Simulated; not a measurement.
# PrBi, PBE: a self-consistent calculation at fixed positions

Program: an electronic-structure code (development build), plane waves with its own PAW datasets. The cell is a known structure type with other elements put in, at an estimated volume. It was generated, and needn't be a real material.

## Input

Lengths are in Å, energies in eV and positions fractional. Keys for the starting density, mixing and convergence are left out.

```yaml
crystal:
  lattice:
    - [0.0, 3.198981, 3.198981]
    - [3.198981, 0.0, 3.198981]
    - [3.198981, 3.198981, 0.0]
  atoms:
    - { symbol: Pr, position: [0.0, 0.0, 0.0] }
    - { symbol: Bi, position: [0.5, 0.5, 0.5] }
kpoints:
  mp_grid: { grid: [5, 5, 5], shift: [0.0, 0.0, 0.0] }
magnetization:
  spin_polarized: false
scf:
  occupations: { method: fermi_dirac, width: 0.0921 }
  lower_state_search: "off"
hamiltonian:
  pseudopotentials: { kind: paw }
  xc: pbe
basis:
  ecutwfc: 420
```

## Result

- Free energy: -19332.2783 eV per cell, -9666.1391 eV per atom (its zero depends on the PAW datasets)
- Energy extrapolated to zero smearing: -19332.0549 eV per cell
- Valence electrons: 28
- k-points at the start of the run: 10
- Spin: not polarised

Electrons near each atom are the smooth valence density's integral over a sphere (radii in Å: Pr 1.40, Bi 1.40). The spheres may overlap, only waves up to 11 Å⁻¹ are summed, and the values aren't ionic charges.

| Atom | Electrons |
|---|---|
| Pr 1 | 10.40 |
| Bi 2 | 13.07 |

Long-wave Fourier components of the smooth valence density, as its integral over the cell times exp(-iG·r), in electrons:

| h k l | d, Å | Re | Im |
|---|---|---|---|
| 0 0 1 | 3.694 | -2.50 | 0.00 |
| 0 1 0 | 3.694 | -2.50 | 0.00 |
| 1 0 0 | 3.694 | -2.50 | 0.00 |
| 1 1 1 | 3.694 | -2.50 | 0.00 |
| 0 1 1 | 3.199 | 14.5 | 0.00 |
| 1 0 1 | 3.199 | 14.5 | 0.00 |
| 1 1 0 | 3.199 | 14.5 | 0.00 |
| 0 1 -1 | 2.262 | 8.75 | 0.00 |
| 1 0 -1 | 2.262 | 8.75 | 0.00 |
| 1 1 2 | 2.262 | 8.75 | 0.00 |
| 1 2 1 | 2.262 | 8.75 | 0.00 |
| 1 -1 0 | 2.262 | 8.75 | 0.00 |
| 2 1 1 | 2.262 | 8.75 | 0.00 |
| 1 1 -1 | 1.929 | -1.78 | 0.00 |

This state isn't known to be the ground state.
